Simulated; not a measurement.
# CsTa3O10Ca2, PBE: a self-consistent calculation at fixed positions

Program: an electronic-structure code (development build), plane waves with its own PAW datasets. The cell matches entry 1522043 of the Crystallography Open Database, at 1.000 times its volume per atom.

## Input

Lengths are in Å, energies in eV and positions fractional. Keys for the starting density, mixing and convergence are left out.

```yaml
crystal:
  lattice:
    - [3.8659, 0.0, 0.0]
    - [0.0, 3.8659, 0.0]
    - [0.0, 0.0, 15.2538]
  atoms:
    - { symbol: Cs, position: [0.5, 0.5, 0.5] }
    - { symbol: Ta, position: [0.0, 0.0, 0.0] }
    - { symbol: Ta, position: [0.0, 0.0, 0.2788] }
    - { symbol: Ta, position: [0.0, 0.0, 0.7212] }
    - { symbol: O, position: [0.0, 0.5, 0.255] }
    - { symbol: O, position: [0.5, 0.0, 0.255] }
    - { symbol: O, position: [0.0, 0.5, 0.745] }
    - { symbol: O, position: [0.5, 0.0, 0.745] }
    - { symbol: O, position: [0.0, 0.0, 0.125] }
    - { symbol: O, position: [0.0, 0.0, 0.875] }
    - { symbol: O, position: [0.0, 0.0, 0.391] }
    - { symbol: O, position: [0.0, 0.0, 0.609] }
    - { symbol: Ca, position: [0.5, 0.5, 0.146] }
    - { symbol: Ca, position: [0.5, 0.5, 0.854] }
    - { symbol: O, position: [0.0, 0.5, 0.0] }
    - { symbol: O, position: [0.5, 0.0, 0.0] }
kpoints:
  mp_grid: { grid: [5, 5, 2], shift: [0.5, 0.5, 0.5] }
magnetization:
  spin_polarized: false
scf:
  occupations: { method: fermi_dirac, width: 0.0547 }
  lower_state_search: "off"
hamiltonian:
  pseudopotentials: { kind: paw }
  xc: pbe
basis:
  ecutwfc: 420
```

## Result

- Free energy: -44796.2814 eV per cell, -2799.7676 eV per atom (its zero depends on the PAW datasets)
- Energy extrapolated to zero smearing: -44796.2814 eV per cell
- Valence electrons: 128
- k-points at the start of the run: 6
- Spin: not polarised

Electrons near each atom are the smooth valence density's integral over a sphere (radii in Å: Cs 1.40, Ta 1.40, O 0.95, Ca 1.40). The spheres may overlap, only waves up to 11 Å⁻¹ are summed, and the values aren't ionic charges.

| Atom | Electrons |
|---|---|
| Cs 1 | 6.70 |
| Ta 2 | 12.50 |
| Ta 3 | 12.48 |
| Ta 4 | 12.48 |
| O 5 | 5.84 |
| O 6 | 5.84 |
| O 7 | 5.84 |
| O 8 | 5.84 |
| O 9 | 5.77 |
| O 10 | 5.77 |
| O 11 | 5.83 |
| O 12 | 5.83 |
| Ca 13 | 8.38 |
| Ca 14 | 8.38 |
| O 15 | 5.86 |
| O 16 | 5.86 |

Long-wave Fourier components of the smooth valence density, as its integral over the cell times exp(-iG·r), in electrons:

| h k l | d, Å | Re | Im |
|---|---|---|---|
| 0 0 1 | 15.254 | 21.6 | 0.00 |
| 0 0 2 | 7.627 | -16.3 | 0.00 |
| 0 0 3 | 5.085 | 9.98 | 0.00 |
| 0 1 0 | 3.866 | 27.3 | 0.00 |
| 1 0 0 | 3.866 | 27.3 | 0.00 |
| 0 0 4 | 3.813 | 23.9 | 0.00 |
| 0 1 1 | 3.747 | 0.76 | 0.00 |
| 0 1 -1 | 3.747 | 0.76 | 0.00 |
| 1 0 1 | 3.747 | 0.76 | 0.00 |
| 1 0 -1 | 3.747 | 0.76 | 0.00 |
| 0 1 2 | 3.448 | -5.02 | 0.00 |
| 0 1 -2 | 3.448 | -5.02 | 0.00 |
| 1 0 2 | 3.448 | -5.02 | 0.00 |
| 1 0 -2 | 3.448 | -5.02 | 0.00 |

This state isn't known to be the ground state.
